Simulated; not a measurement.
# Tl3PS3, PBE: a self-consistent calculation at fixed positions

Program: an electronic-structure code (development build), plane waves with its own PAW datasets. The cell is a known structure type with other elements put in, then strained and with its atoms displaced. It was generated, and needn't be a real material.

## Input

Lengths are in Å, energies in eV and positions fractional. Keys for the starting density, mixing and convergence are left out.

```yaml
crystal:
  lattice:
    - [6.259401, 0.084247, 0.145595]
    - [-1.630631, 5.9538, -0.05937]
    - [-1.61242, -2.290709, 5.333112]
  atoms:
    - { symbol: Tl, position: [0.023146, 0.016925, 0.605003] }
    - { symbol: Tl, position: [0.592174, 0.946819, 0.97593] }
    - { symbol: Tl, position: [0.997707, 0.641446, 0.027717] }
    - { symbol: P, position: [0.46098, 0.45598, 0.419356] }
    - { symbol: S, position: [0.461429, 0.433193, 0.096131] }
    - { symbol: S, position: [0.046873, 0.425969, 0.413603] }
    - { symbol: S, position: [0.429665, 0.115454, 0.489476] }
kpoints:
  mp_grid: { grid: [3, 4, 4], shift: [0.0, 0.5, 0.0] }
magnetization:
  spin_polarized: false
scf:
  occupations: { method: fermi_dirac }
  lower_state_search: "off"
hamiltonian:
  pseudopotentials: { kind: paw }
  xc: pbe
basis:
  ecutwfc: 420
```

## Result

- Free energy: -37795.6141 eV per cell, -5399.3734 eV per atom (its zero depends on the PAW datasets)
- Energy extrapolated to zero smearing: -37795.6124 eV per cell
- Valence electrons: 62
- k-points at the start of the run: 24
- Spin: not polarised

Electrons near each atom are the smooth valence density's integral over a sphere (radii in Å: Tl 1.40, P 1.39, S 1.32). The spheres may overlap, only waves up to 11 Å⁻¹ are summed, and the values aren't ionic charges.

| Atom | Electrons |
|---|---|
| Tl 1 | 11.17 |
| Tl 2 | 11.12 |
| Tl 3 | 11.13 |
| P 4 | 4.81 |
| S 5 | 5.53 |
| S 6 | 5.11 |
| S 7 | 5.26 |

Long-wave Fourier components of the smooth valence density, as its integral over the cell times exp(-iG·r), in electrons:

| h k l | d, Å | Re | Im |
|---|---|---|---|
| 1 0 0 | 5.663 | 4.23 | -1.07 |
| 0 1 0 | 5.495 | 5.14 | 2.23 |
| 0 0 1 | 5.361 | 4.11 | -0.98 |
| 0 1 -1 | 4.924 | -3.90 | 1.34 |
| 1 -1 0 | 4.913 | 0.40 | -2.22 |
| 1 0 -1 | 4.851 | -4.81 | 4.32 |
| 1 1 -1 | 3.731 | -16.5 | 6.15 |
| 1 -1 1 | 3.700 | -13.7 | 4.60 |
| 1 -1 -1 | 3.549 | -10.8 | -2.58 |
| 1 1 0 | 3.387 | -6.86 | 9.16 |
| 1 0 1 | 3.343 | -6.48 | 10.7 |
| 0 1 1 | 3.252 | -4.78 | 21.3 |
| 2 -1 0 | 2.987 | -2.56 | -9.24 |
| 2 0 -1 | 2.981 | -1.25 | -4.85 |

This state isn't known to be the ground state.
